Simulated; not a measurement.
# Fe2Na2O4, BLYP: a self-consistent calculation at fixed positions

Program: an electronic-structure code (development build), plane waves with its own PAW datasets. The cell is a known structure type with other elements put in, at an estimated volume. It was generated, and needn't be a real material.

## Input

Lengths are in Å, energies in eV and positions fractional. Keys for the starting density, mixing and convergence are left out.

```yaml
crystal:
  lattice:
    - [0.0, 5.211382, 0.0]
    - [3.008794, 0.0, 0.0]
    - [0.0, -1.737124, 5.480134]
  atoms:
    - { symbol: Fe, position: [0.0, 0.5, 0.5], spin: 4.0 }
    - { symbol: Fe, position: [0.5, 0.0, 0.5], spin: -4.0 }
    - { symbol: Na, position: [0.0, 0.0, 0.0] }
    - { symbol: Na, position: [0.5, 0.5, 0.0] }
    - { symbol: O, position: [0.235, 0.0, 0.705] }
    - { symbol: O, position: [0.735, 0.5, 0.705] }
    - { symbol: O, position: [0.265, 0.5, 0.295] }
    - { symbol: O, position: [0.765, 0.0, 0.295] }
kpoints:
  mp_grid: { grid: [4, 6, 4], shift: [0.5, 0.0, 0.0] }
magnetization:
  spin_polarized: true
scf:
  occupations: { method: fermi_dirac }
hamiltonian:
  pseudopotentials: { kind: paw }
  xc: blyp
basis:
  ecutwfc: 420
```

## Result

- Free energy: -14234.5250 eV per cell, -1779.3156 eV per atom (its zero depends on the PAW datasets)
- Energy extrapolated to zero smearing: -14234.4752 eV per cell
- Valence electrons: 74
- k-points at the start of the run: 32
- Spin: collinear
- Total spin moment of the cell: about 0.0 μB

Electrons near each atom are the smooth valence density's integral over a sphere (radii in Å: Fe 1.40, Na 1.40, O 0.95). The spheres may overlap, only waves up to 11 Å⁻¹ are summed, and the values aren't ionic charges. The spin moments are the program's own, from other spheres that don't overlap.

| Atom | Electrons | Spin moment, μB |
|---|---|---|
| Fe 1 | 15.69 | 3.55 |
| Fe 2 | 15.69 | -3.55 |
| Na 3 | 8.51 | -0.01 |
| Na 4 | 8.51 | 0.01 |
| O 5 | 5.68 | 0.10 |
| O 6 | 5.68 | -0.10 |
| O 7 | 5.68 | -0.10 |
| O 8 | 5.68 | 0.10 |

Long-wave Fourier components of the smooth valence density, as its integral over the cell times exp(-iG·r), in electrons:

| h k l | d, Å | Re | Im |
|---|---|---|---|
| 0 0 1 | 5.480 | -18.4 | 0.00 |
| 0 0 2 | 2.740 | 19.7 | 0.00 |
| 1 1 0 | 2.574 | -6.52 | 0.00 |
| 1 -1 0 | 2.574 | -6.52 | 0.00 |
| 2 0 -1 | 2.574 | -6.51 | 0.00 |
| 1 1 -1 | 2.484 | 16.9 | 0.00 |
| 1 -1 -1 | 2.484 | 16.9 | 0.00 |
| 2 0 0 | 2.484 | 16.9 | 0.00 |
| 1 1 1 | 2.201 | 42.5 | 0.00 |
| 1 -1 1 | 2.201 | 42.5 | 0.00 |
| 2 0 -2 | 2.201 | 42.5 | 0.00 |
| 2 0 1 | 2.042 | -0.69 | 0.00 |
| 1 1 -2 | 2.042 | -0.69 | 0.00 |
| 1 -1 -2 | 2.042 | -0.69 | 0.00 |

This state isn't known to be the ground state.
